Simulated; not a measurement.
# Rb2S, HSE06: a self-consistent calculation at fixed positions

Program: an electronic-structure code (development build), plane waves with its own PAW datasets. The cell is strained, with displaced atoms. It was generated, and needn't be a real material.

## Input

Lengths are in Å, energies in eV and positions fractional. Keys for the starting density, mixing and convergence are left out.

```yaml
crystal:
  lattice:
    - [0.092416, 3.723084, 3.753134]
    - [3.791587, -0.069248, 3.914798]
    - [3.637223, 3.730384, 0.085116]
  atoms:
    - { symbol: Rb, position: [0.239532, 0.232702, 0.26577] }
    - { symbol: Rb, position: [0.734389, 0.774037, 0.747016] }
    - { symbol: S, position: [0.97584, 0.030393, 0.00184] }
kpoints:
  mp_grid: { grid: [3, 2, 3], shift: [0, 0, 0] }
magnetization:
  spin_polarized: false
scf:
  occupations: { method: fermi_dirac, width: 0.1345 }
hamiltonian:
  pseudopotentials: { kind: paw }
  xc: hse06
basis:
  ecutwfc: 420
```

## Result

The hybrid ran on the mesh above. Its free energy and density were then corrected to a 4×4×4 mesh, by adding the change that a PBE run showed between the two meshes.

- Free energy: -7445.2370 eV per cell, -2481.7457 eV per atom (its zero depends on the PAW datasets)
- Valence electrons: 24
- k-points at the start of the run: 10
- Spin: not polarised

Electrons near each atom are the smooth valence density's integral over a sphere (radii in Å: Rb 1.40, S 1.32). The spheres may overlap, only waves up to 11 Å⁻¹ are summed, and the values aren't ionic charges.

| Atom | Electrons |
|---|---|
| Rb 1 | 7.51 |
| Rb 2 | 7.50 |
| S 3 | 5.33 |

Long-wave Fourier components of the smooth valence density, as its integral over the cell times exp(-iG·r), in electrons:

| h k l | d, Å | Re | Im |
|---|---|---|---|
| 0 1 0 | 4.465 | 6.07 | -0.91 |
| 1 1 1 | 4.358 | 3.83 | -0.24 |
| 0 0 1 | 4.224 | 3.70 | -0.02 |
| 1 0 0 | 4.216 | 4.13 | 0.65 |
| 1 1 0 | 3.785 | -6.81 | -0.79 |
| 1 0 1 | 3.760 | -6.87 | 0.08 |
| 0 1 1 | 3.662 | -6.78 | -0.09 |
| 1 2 1 | 2.723 | 9.25 | -0.52 |
| 0 1 -1 | 2.694 | 9.10 | -0.24 |
| 1 -1 0 | 2.644 | 8.73 | 1.38 |
| 2 1 1 | 2.642 | 8.87 | 0.91 |
| 1 1 2 | 2.603 | 8.67 | -0.25 |
| 1 0 -1 | 2.549 | 8.24 | 1.09 |
| 1 2 0 | 2.333 | 0.01 | -0.37 |

This state isn't known to be the ground state.
